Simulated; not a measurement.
# Bi2O4Cl2Sr2, PBE: a self-consistent calculation at fixed positions

Program: an electronic-structure code (development build), plane waves with its own PAW datasets. The cell is a known structure type with other elements put in, at an estimated volume. It was generated, and needn't be a real material.

## Input

Lengths are in Å, energies in eV and positions fractional. Keys for the starting density, mixing and convergence are left out.

```yaml
crystal:
  lattice:
    - [5.600472, 0.0, 0.0]
    - [2.800236, -6.22649, 0.0]
    - [0.0, 0.0, -5.482395]
  atoms:
    - { symbol: Bi, position: [0.0796, 0.8408, 0.75] }
    - { symbol: Bi, position: [0.9204, 0.1592, 0.25] }
    - { symbol: O, position: [0.247, 0.0, 0.0] }
    - { symbol: O, position: [0.753, 0.0, 0.5] }
    - { symbol: O, position: [0.753, 0.0, 0.0] }
    - { symbol: O, position: [0.247, 0.0, 0.5] }
    - { symbol: Cl, position: [0.7456, 0.5088, 0.75] }
    - { symbol: Cl, position: [0.2544, 0.4912, 0.25] }
    - { symbol: Sr, position: [0.3943, 0.2114, 0.75] }
    - { symbol: Sr, position: [0.6057, 0.7886, 0.25] }
kpoints:
  mp_grid: { grid: [4, 3, 4], shift: [0.5, 0.5, 0.0] }
magnetization:
  spin_polarized: false
scf:
  occupations: { method: cold, width: 0.0166 }
  lower_state_search: "off"
hamiltonian:
  pseudopotentials: { kind: paw }
  xc: pbe
basis:
  ecutwfc: 420
```

## Result

- Free energy: -36319.9719 eV per cell, -3631.9972 eV per atom (its zero depends on the PAW datasets)
- Energy extrapolated to zero smearing: -36319.9719 eV per cell
- Valence electrons: 88
- k-points at the start of the run: 18
- Spin: not polarised

Electrons near each atom are the smooth valence density's integral over a sphere (radii in Å: Bi 1.40, O 0.95, Cl 1.28, Sr 1.40). The spheres may overlap, only waves up to 11 Å⁻¹ are summed, and the values aren't ionic charges.

| Atom | Electrons |
|---|---|
| Bi 1 | 12.88 |
| Bi 2 | 12.88 |
| O 3 | 5.73 |
| O 4 | 5.73 |
| O 5 | 5.73 |
| O 6 | 5.73 |
| Cl 7 | 6.21 |
| Cl 8 | 6.21 |
| Sr 9 | 8.19 |
| Sr 10 | 8.19 |

Long-wave Fourier components of the smooth valence density, as its integral over the cell times exp(-iG·r), in electrons:

| h k l | d, Å | Re | Im |
|---|---|---|---|
| 0 1 0 | 6.226 | 28.1 | 0.00 |
| 1 0 0 | 5.108 | 8.78 | 0.00 |
| 1 1 0 | 5.108 | 8.78 | 0.00 |
| 0 1 1 | 4.115 | -5.49 | 0.00 |
| 0 1 -1 | 4.115 | 5.49 | 0.00 |
| 1 0 1 | 3.737 | 7.26 | 0.00 |
| 1 0 -1 | 3.737 | -7.26 | 0.00 |
| 1 1 1 | 3.737 | -7.26 | 0.00 |
| 1 1 -1 | 3.737 | 7.26 | 0.00 |
| 1 2 0 | 3.335 | 6.30 | 0.00 |
| 1 -1 0 | 3.335 | 6.30 | 0.00 |
| 0 2 0 | 3.113 | 10.4 | 0.00 |
| 1 2 1 | 2.849 | -29.5 | 0.00 |
| 1 2 -1 | 2.849 | 29.5 | 0.00 |

This state isn't known to be the ground state.
